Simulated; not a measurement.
# CuBr2, a composed functional +U: a self-consistent calculation at fixed positions

Program: an electronic-structure code (development build), plane waves with its own PAW datasets. The cell is a known structure type with other elements put in, at an estimated volume. It was generated, and needn't be a real material.

## Input

Lengths are in Å, energies in eV and positions fractional. Keys for the starting density, mixing and convergence are left out.

```yaml
crystal:
  lattice:
    - [3.779768, 0.0, 0.0]
    - [-1.889884, 3.273379, 0.0]
    - [0.0, 0.0, 6.210328]
  atoms:
    - { symbol: Cu, position: [0.0, 0.0, 0.0] }
    - { symbol: Br, position: [0.33333, 0.66667, 0.25] }
    - { symbol: Br, position: [0.66667, 0.33333, 0.75] }
kpoints:
  mp_grid: { grid: [6, 6, 3], shift: [0.0, 0.0, 0.5] }
magnetization:
  spin_polarized: false
scf:
  occupations: { method: fermi_dirac }
  lower_state_search: "off"
hamiltonian:
  pseudopotentials: { kind: paw }
  xc: { exchange: { rpw86: 0.35, b88: 0.65 }, correlation: pbe }
  hubbard:
    projectors: all-electron-ortho-atomic
    sites: [{ species: Cu, l: d, u_eff: 6.6 }]
basis:
  ecutwfc: 420
```

## Result

- Free energy: -12246.3641 eV per cell, -4082.1214 eV per atom (its zero depends on the PAW datasets)
- Energy extrapolated to zero smearing: -12246.2922 eV per cell
- Valence electrons: 33
- k-points at the start of the run: 17
- Spin: not polarised

Electrons near each atom are the smooth valence density's integral over a sphere (radii in Å: Cu 1.40, Br 1.40). The spheres may overlap, only waves up to 11 Å⁻¹ are summed, and the values aren't ionic charges.

| Atom | Electrons |
|---|---|
| Cu 1 | 18.25 |
| Br 2 | 5.95 |
| Br 3 | 5.95 |

Eigenvalues of the Hubbard occupation matrices (for one spin):

- Cu 1 3d: 0.96 0.96 1.00 1.00 1.00

Long-wave Fourier components of the smooth valence density, as the integral over the cell of the density times exp(-iG·r), in electrons:

| h k l | d, Å | Re | Im |
|---|---|---|---|
| 0 0 1 | 6.210 | 17.6 | 0.00 |
| 0 1 0 | 3.273 | 11.8 | 0.00 |
| 1 0 0 | 3.273 | 11.8 | 0.00 |
| 1 -1 0 | 3.273 | 11.8 | 0.00 |
| 0 0 2 | 3.105 | 8.83 | 0.00 |
| 0 1 1 | 2.896 | 18.9 | 0.00 |
| 0 1 -1 | 2.896 | 9.77 | 0.00 |
| 1 0 1 | 2.896 | 9.77 | 0.00 |
| 1 0 -1 | 2.896 | 18.9 | 0.00 |
| 1 -1 1 | 2.896 | 18.9 | 0.00 |
| 1 -1 -1 | 2.896 | 9.77 | 0.00 |
| 1 0 2 | 2.253 | 13.8 | 0.00 |
| 1 0 -2 | 2.253 | 13.8 | 0.00 |
| 1 -1 2 | 2.253 | 13.8 | 0.00 |

This state isn't known to be the ground state.
